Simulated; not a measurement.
# Co4Mn4Sb4, PBE: a self-consistent calculation at fixed positions

Program: an electronic-structure code (development build), plane waves with its own PAW datasets. The cell is a known structure type with other elements put in, then strained and with its atoms displaced. It was generated, and needn't be a real material.

## Input

Lengths are in Å, energies in eV and positions fractional. Keys for the starting density, mixing and convergence are left out.

```yaml
crystal:
  lattice:
    - [6.397874, -0.04369, 0.005782]
    - [-0.025742, 3.853653, 0.042658]
    - [0.006539, 0.081882, 7.446001]
  atoms:
    - { symbol: Co, position: [0.12291, 0.268435, 0.424401] }
    - { symbol: Co, position: [0.367925, 0.741701, 0.93743] }
    - { symbol: Co, position: [0.67644, 0.249455, 0.051274] }
    - { symbol: Co, position: [0.848957, 0.779397, 0.576077] }
    - { symbol: Mn, position: [0.028463, 0.270657, 0.830014] }
    - { symbol: Mn, position: [0.484543, 0.718712, 0.332142] }
    - { symbol: Mn, position: [0.506402, 0.264096, 0.685434] }
    - { symbol: Mn, position: [0.975584, 0.755199, 0.172673] }
    - { symbol: Sb, position: [0.795737, 0.238501, 0.359672] }
    - { symbol: Sb, position: [0.763165, 0.741103, 0.878735] }
    - { symbol: Sb, position: [0.24948, 0.2589, 0.129772] }
    - { symbol: Sb, position: [0.251125, 0.773306, 0.615198] }
kpoints:
  mp_grid: { grid: [3, 5, 3], shift: [0.5, 0.5, 0.5] }
magnetization:
  spin_polarized: false
scf:
  occupations: { method: fermi_dirac }
  lower_state_search: "off"
hamiltonian:
  pseudopotentials: { kind: paw }
  xc: pbe
basis:
  ecutwfc: 420
```

## Result

- Free energy: -62031.6450 eV per cell, -5169.3038 eV per atom (its zero depends on the PAW datasets)
- Energy extrapolated to zero smearing: -62031.1993 eV per cell
- Valence electrons: 188
- k-points at the start of the run: 23
- Spin: not polarised

Electrons near each atom are the smooth valence density's integral over a sphere (radii in Å: Co 1.39, Mn 1.40, Sb 1.40). The spheres may overlap, only waves up to 11 Å⁻¹ are summed, and the values aren't ionic charges.

| Atom | Electrons |
|---|---|
| Co 1 | 17.28 |
| Co 2 | 16.80 |
| Co 3 | 16.98 |
| Co 4 | 16.91 |
| Mn 5 | 14.45 |
| Mn 6 | 14.29 |
| Mn 7 | 14.34 |
| Mn 8 | 14.61 |
| Sb 9 | 13.69 |
| Sb 10 | 13.64 |
| Sb 11 | 13.49 |
| Sb 12 | 13.49 |

Long-wave Fourier components of the smooth valence density, as its integral over the cell times exp(-iG·r), in electrons:

| h k l | d, Å | Re | Im |
|---|---|---|---|
| 0 0 1 | 7.445 | 2.71 | -0.30 |
| 1 0 0 | 6.397 | 7.27 | 2.62 |
| 1 0 1 | 4.857 | -10.9 | -2.21 |
| 1 0 -1 | 4.847 | -11.1 | 8.85 |
| 0 1 0 | 3.853 | -3.14 | -0.35 |
| 0 0 2 | 3.722 | 9.37 | 3.14 |
| 0 1 1 | 3.453 | -12.9 | -0.62 |
| 0 1 -1 | 3.391 | 7.15 | -3.40 |
| 1 -1 0 | 3.320 | 3.78 | 9.95 |
| 1 1 0 | 3.281 | 2.22 | -3.19 |
| 1 0 2 | 3.220 | -2.85 | 2.69 |
| 1 0 -2 | 3.215 | 2.19 | 1.00 |
| 2 0 0 | 3.199 | -6.66 | 9.34 |
| 1 -1 -1 | 3.053 | -18.0 | -4.03 |

This state isn't known to be the ground state.
